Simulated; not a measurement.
# Sr2AuTe2, PBE: a self-consistent calculation at fixed positions

Program: an electronic-structure code (development build), plane waves with its own PAW datasets. The cell is a known structure type with other elements put in, then strained and with its atoms displaced. It was generated, and needn't be a real material.

## Input

Lengths are in Å, energies in eV and positions fractional. Keys for the starting density, mixing and convergence are left out.

```yaml
crystal:
  lattice:
    - [-0.07564, 4.605799, -0.084285]
    - [4.348422, -0.07564, 0.113922]
    - [1.945354, 2.406418, -7.747063]
  atoms:
    - { symbol: Sr, position: [0.324576, 0.344293, 0.314684] }
    - { symbol: Sr, position: [0.639398, 0.668977, 0.691943] }
    - { symbol: Au, position: [0.011221, 0.000106, 0.005728] }
    - { symbol: Te, position: [0.124724, 0.130995, 0.706067] }
    - { symbol: Te, position: [0.869069, 0.827516, 0.303239] }
kpoints:
  mp_grid: { grid: [4, 4, 3], shift: [0.5, 0.5, 0.5] }
magnetization:
  spin_polarized: false
scf:
  occupations: { method: fermi_dirac }
  lower_state_search: "off"
hamiltonian:
  pseudopotentials: { kind: paw }
  xc: pbe
basis:
  ecutwfc: 420
```

## Result

- Free energy: -34201.0592 eV per cell, -6840.2118 eV per atom (its zero depends on the PAW datasets)
- Energy extrapolated to zero smearing: -34201.0166 eV per cell
- Valence electrons: 71
- k-points at the start of the run: 24
- Spin: not polarised

Electrons near each atom are the smooth valence density's integral over a sphere (radii in Å: Sr 1.40, Au 1.40, Te 1.40). The spheres may overlap, only waves up to 11 Å⁻¹ are summed, and the values aren't ionic charges.

| Atom | Electrons |
|---|---|
| Sr 1 | 8.11 |
| Sr 2 | 8.11 |
| Au 3 | 18.20 |
| Te 4 | 14.51 |
| Te 5 | 14.53 |

Long-wave Fourier components of the smooth valence density, as its integral over the cell times exp(-iG·r), in electrons:

| h k l | d, Å | Re | Im |
|---|---|---|---|
| 0 0 1 | 7.751 | 2.32 | -0.24 |
| 1 0 1 | 4.454 | 19.3 | -2.42 |
| 1 0 0 | 4.370 | 24.7 | -1.54 |
| 0 1 0 | 4.237 | 21.8 | 2.08 |
| 0 1 1 | 4.128 | 21.3 | 1.38 |
| 0 0 2 | 3.875 | -13.0 | 0.43 |
| 1 0 2 | 3.498 | 2.70 | -0.29 |
| 0 1 -1 | 3.409 | 3.76 | -2.95 |
| 1 0 -1 | 3.378 | 4.49 | 0.04 |
| 0 1 2 | 3.246 | 3.31 | -3.11 |
| 1 -1 0 | 3.211 | 41.7 | -1.51 |
| 1 1 1 | 3.108 | 40.5 | 1.51 |
| 1 -1 1 | 3.033 | -0.40 | -0.58 |
| 1 -1 -1 | 2.904 | 5.39 | -0.70 |

This state isn't known to be the ground state.
